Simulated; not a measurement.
# Al8N8, a composed functional: a self-consistent calculation at fixed positions

Program: an electronic-structure code (development build), plane waves with its own PAW datasets. The cell is disordered. It was generated, and needn't be a real material.

## Input

Lengths are in Å, energies in eV and positions fractional. Keys for the starting density, mixing and convergence are left out.

```yaml
crystal:
  lattice:
    - [5.261623, 1.293261, -0.51553]
    - [-0.948744, 6.129221, 0.067246]
    - [-0.29964, 0.58757, 5.014202]
  atoms:
    - { symbol: Al, position: [0.26635, 0.567213, 0.32365] }
    - { symbol: Al, position: [0.017276, 0.657993, 0.710919] }
    - { symbol: Al, position: [0.782196, 0.340909, 0.806885] }
    - { symbol: Al, position: [0.481728, 0.083417, 0.673811] }
    - { symbol: Al, position: [0.49211, 0.683062, 0.725966] }
    - { symbol: Al, position: [0.330754, 0.357314, 0.945649] }
    - { symbol: Al, position: [0.549221, 0.869785, 0.274742] }
    - { symbol: Al, position: [0.145955, 0.104686, 0.262709] }
    - { symbol: "N", position: [0.958863, 0.815446, 0.30759] }
    - { symbol: "N", position: [0.591116, 0.221069, 0.297363] }
    - { symbol: "N", position: [0.921744, 0.459683, 0.171145] }
    - { symbol: "N", position: [0.100651, 0.994509, 0.67341] }
    - { symbol: "N", position: [0.246579, 0.820197, 0.981133] }
    - { symbol: "N", position: [0.663257, 0.494575, 0.360816] }
    - { symbol: "N", position: [0.792624, 0.73582, 0.013736] }
    - { symbol: "N", position: [0.806191, 0.025313, 0.040248] }
kpoints:
  mp_grid: { grid: [4, 3, 4], shift: [0.5, 0.5, 0.0] }
magnetization:
  spin_polarized: false
scf:
  occupations: { method: fermi_dirac }
  lower_state_search: "off"
hamiltonian:
  pseudopotentials: { kind: paw }
  xc: { exchange: { slater: 0.2, rpw86: 0.8 }, correlation: pbesol }
basis:
  ecutwfc: 420
```

## Result

- Free energy: -7390.5055 eV per cell, -461.9066 eV per atom (its zero depends on the PAW datasets)
- Energy extrapolated to zero smearing: -7390.4103 eV per cell
- Valence electrons: 64
- k-points at the start of the run: 24
- Spin: not polarised

Electrons near each atom are the smooth valence density's integral over a sphere (radii in Å: Al 1.40, N 1.02). The spheres may overlap, only waves up to 11 Å⁻¹ are summed, and the values aren't ionic charges.

| Atom | Electrons |
|---|---|
| Al 1 | 2.65 |
| Al 2 | 2.66 |
| Al 3 | 2.45 |
| Al 4 | 2.54 |
| Al 5 | 2.78 |
| Al 6 | 2.62 |
| Al 7 | 2.68 |
| Al 8 | 2.42 |
| N 9 | 4.81 |
| N 10 | 4.66 |
| N 11 | 4.70 |
| N 12 | 4.65 |
| N 13 | 4.80 |
| N 14 | 4.66 |
| N 15 | 4.79 |
| N 16 | 4.75 |

Long-wave Fourier components of the smooth valence density, as its integral over the cell times exp(-iG·r), in electrons:

| h k l | d, Å | Re | Im |
|---|---|---|---|
| 0 1 0 | 6.113 | 2.83 | 6.76 |
| 1 0 0 | 5.372 | 5.31 | 7.62 |
| 0 0 1 | 4.964 | 6.82 | -10.1 |
| 1 1 0 | 4.261 | 5.37 | 2.00 |
| 0 1 1 | 4.165 | 0.88 | 9.65 |
| 1 0 -1 | 3.923 | -5.34 | 2.31 |
| 1 -1 0 | 3.841 | 0.94 | -10.8 |
| 0 1 -1 | 3.603 | 3.58 | -0.63 |
| 1 0 1 | 3.420 | 12.1 | 2.18 |
| 1 -1 -1 | 3.363 | 1.39 | 2.27 |
| 1 1 -1 | 3.243 | -7.05 | -0.20 |
| 1 1 1 | 3.224 | 1.53 | 3.75 |
| 0 2 0 | 3.056 | 1.78 | 3.51 |
| 0 2 1 | 2.792 | -1.04 | 3.29 |

This state isn't known to be the ground state.
